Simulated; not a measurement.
# Ba4OSb2, PBE: a self-consistent calculation at fixed positions

Program: an electronic-structure code (development build), plane waves with its own PAW datasets. The cell is strained, with displaced atoms. It was generated, and needn't be a real material.

## Input

Lengths are in Å, energies in eV and positions fractional. Keys for the starting density, mixing and convergence are left out.

```yaml
crystal:
  lattice:
    - [-0.135025, 5.095376, -0.039468]
    - [5.150738, -0.135025, 0.062859]
    - [2.397607, 2.549399, -8.950063]
  atoms:
    - { symbol: Ba, position: [0.320048, 0.317958, 0.361946] }
    - { symbol: Ba, position: [0.670821, 0.652687, 0.649249] }
    - { symbol: O, position: [0.495586, 0.510217, 0.994435] }
    - { symbol: Sb, position: [0.155546, 0.131286, 0.721497] }
    - { symbol: Sb, position: [0.82703, 0.833893, 0.283277] }
    - { symbol: Ba, position: [0.493824, 0.001576, 0.990275] }
    - { symbol: Ba, position: [0.97667, 0.469775, 0.005427] }
kpoints:
  mp_grid: { grid: [4, 4, 2], shift: [0.0, 0.5, 0.0] }
magnetization:
  spin_polarized: false
scf:
  occupations: { method: fermi_dirac, width: 0.142 }
  lower_state_search: "off"
hamiltonian:
  pseudopotentials: { kind: paw }
  xc: pbe
basis:
  ecutwfc: 420
```

## Result

- Free energy: -37342.3582 eV per cell, -5334.6226 eV per atom (its zero depends on the PAW datasets)
- Energy extrapolated to zero smearing: -37342.3501 eV per cell
- Valence electrons: 76
- k-points at the start of the run: 16
- Spin: not polarised

Electrons near each atom are the smooth valence density's integral over a sphere (radii in Å: Ba 1.40, O 0.95, Sb 1.40). The spheres may overlap, only waves up to 11 Å⁻¹ are summed, and the values aren't ionic charges.

| Atom | Electrons |
|---|---|
| Ba 1 | 7.37 |
| Ba 2 | 7.37 |
| O 3 | 5.62 |
| Sb 4 | 13.24 |
| Sb 5 | 13.21 |
| Ba 6 | 7.46 |
| Ba 7 | 7.46 |

Long-wave Fourier components of the smooth valence density, as its integral over the cell times exp(-iG·r), in electrons:

| h k l | d, Å | Re | Im |
|---|---|---|---|
| 0 0 1 | 8.959 | 7.06 | 0.89 |
| 0 1 0 | 4.976 | 2.76 | 0.10 |
| 1 0 1 | 4.915 | 7.30 | 0.49 |
| 0 1 1 | 4.913 | 6.20 | 0.78 |
| 1 0 0 | 4.877 | 1.17 | 1.05 |
| 0 0 2 | 4.479 | -7.23 | 1.56 |
| 0 1 -1 | 3.945 | -14.8 | -2.15 |
| 1 0 2 | 3.902 | -12.8 | -1.76 |
| 0 1 2 | 3.853 | -14.0 | -1.34 |
| 1 0 -1 | 3.846 | -15.8 | 0.26 |
| 1 -1 0 | 3.717 | 26.0 | -1.28 |
| 1 1 1 | 3.527 | 24.7 | 1.97 |
| 1 -1 1 | 3.467 | -10.6 | 1.14 |
| 1 -1 -1 | 3.400 | -14.7 | 0.75 |

This state isn't known to be the ground state.
